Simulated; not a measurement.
# F8Na2Au2, r2SCAN: a self-consistent calculation at fixed positions

Program: an electronic-structure code (development build), plane waves with its own PAW datasets. The cell matches entry 1510141 of the Crystallography Open Database, at 0.989 times its volume per atom.

## Input

Lengths are in Å, energies in eV and positions fractional. Keys for the starting density, mixing and convergence are left out.

```yaml
crystal:
  lattice:
    - [0.0, 5.618328, 0.0]
    - [5.618328, 0.0, 0.0]
    - [2.809164, 2.809164, -5.224846]
  atoms:
    - { symbol: F, position: [0.812, 0.312, 0.73] }
    - { symbol: F, position: [0.312, 0.458, 0.73] }
    - { symbol: F, position: [0.458, 0.958, 0.73] }
    - { symbol: F, position: [0.958, 0.812, 0.73] }
    - { symbol: F, position: [0.688, 0.542, 0.27] }
    - { symbol: F, position: [0.188, 0.688, 0.27] }
    - { symbol: F, position: [0.042, 0.188, 0.27] }
    - { symbol: F, position: [0.542, 0.042, 0.27] }
    - { symbol: Na, position: [0.25, 0.25, 0.5] }
    - { symbol: Na, position: [0.75, 0.75, 0.5] }
    - { symbol: Au, position: [0.5, 0.0, 0.0] }
    - { symbol: Au, position: [0.0, 0.5, 0.0] }
kpoints:
  mp_grid: { grid: [4, 4, 4], shift: [0.0, 0.0, 0.5] }
magnetization:
  spin_polarized: false
scf:
  occupations: { method: fermi_dirac }
  lower_state_search: "off"
hamiltonian:
  pseudopotentials: { kind: paw }
  xc: r2scan
basis:
  ecutwfc: 500
```

## Result

- Free energy: -35781.8110 eV per cell, -2981.8176 eV per atom (its zero depends on the PAW datasets)
- Energy extrapolated to zero smearing: -35781.8110 eV per cell
- Valence electrons: 112
- k-points at the start of the run: 11
- Spin: not polarised

Electrons near each atom are the smooth valence density's integral over a sphere (radii in Å: F 0.96, Na 1.40, Au 1.40). The spheres may overlap, only waves up to 11 Å⁻¹ are summed, and the values aren't ionic charges.

| Atom | Electrons |
|---|---|
| F 1 | 6.69 |
| F 2 | 6.69 |
| F 3 | 6.69 |
| F 4 | 6.69 |
| F 5 | 6.69 |
| F 6 | 6.69 |
| F 7 | 6.69 |
| F 8 | 6.69 |
| Na 9 | 8.32 |
| Na 10 | 8.32 |
| Au 11 | 17.92 |
| Au 12 | 17.92 |

Long-wave Fourier components of the smooth valence density, as the integral over the cell of the density times exp(-iG·r), in electrons:

| h k l | d, Å | Re | Im |
|---|---|---|---|
| 0 0 1 | 5.225 | 9.08 | 0.00 |
| 1 1 1 | 3.973 | -22.8 | 0.00 |
| 1 -1 0 | 3.973 | -22.8 | 0.00 |
| 1 1 0 | 3.162 | -36.5 | 0.00 |
| 1 1 2 | 3.162 | -36.5 | 0.00 |
| 1 -1 1 | 3.162 | -36.5 | 0.00 |
| 1 -1 -1 | 3.162 | -36.5 | 0.00 |
| 0 2 1 | 2.809 | 9.02 | 0.00 |
| 2 0 1 | 2.809 | 9.02 | 0.00 |
| 0 0 2 | 2.612 | -5.97 | 0.00 |
| 0 2 0 | 2.474 | 9.58 | 0.00 |
| 0 2 2 | 2.474 | 9.58 | 0.00 |
| 2 0 0 | 2.474 | 9.58 | 0.00 |
| 2 0 2 | 2.474 | 9.58 | 0.00 |

This state isn't known to be the ground state.
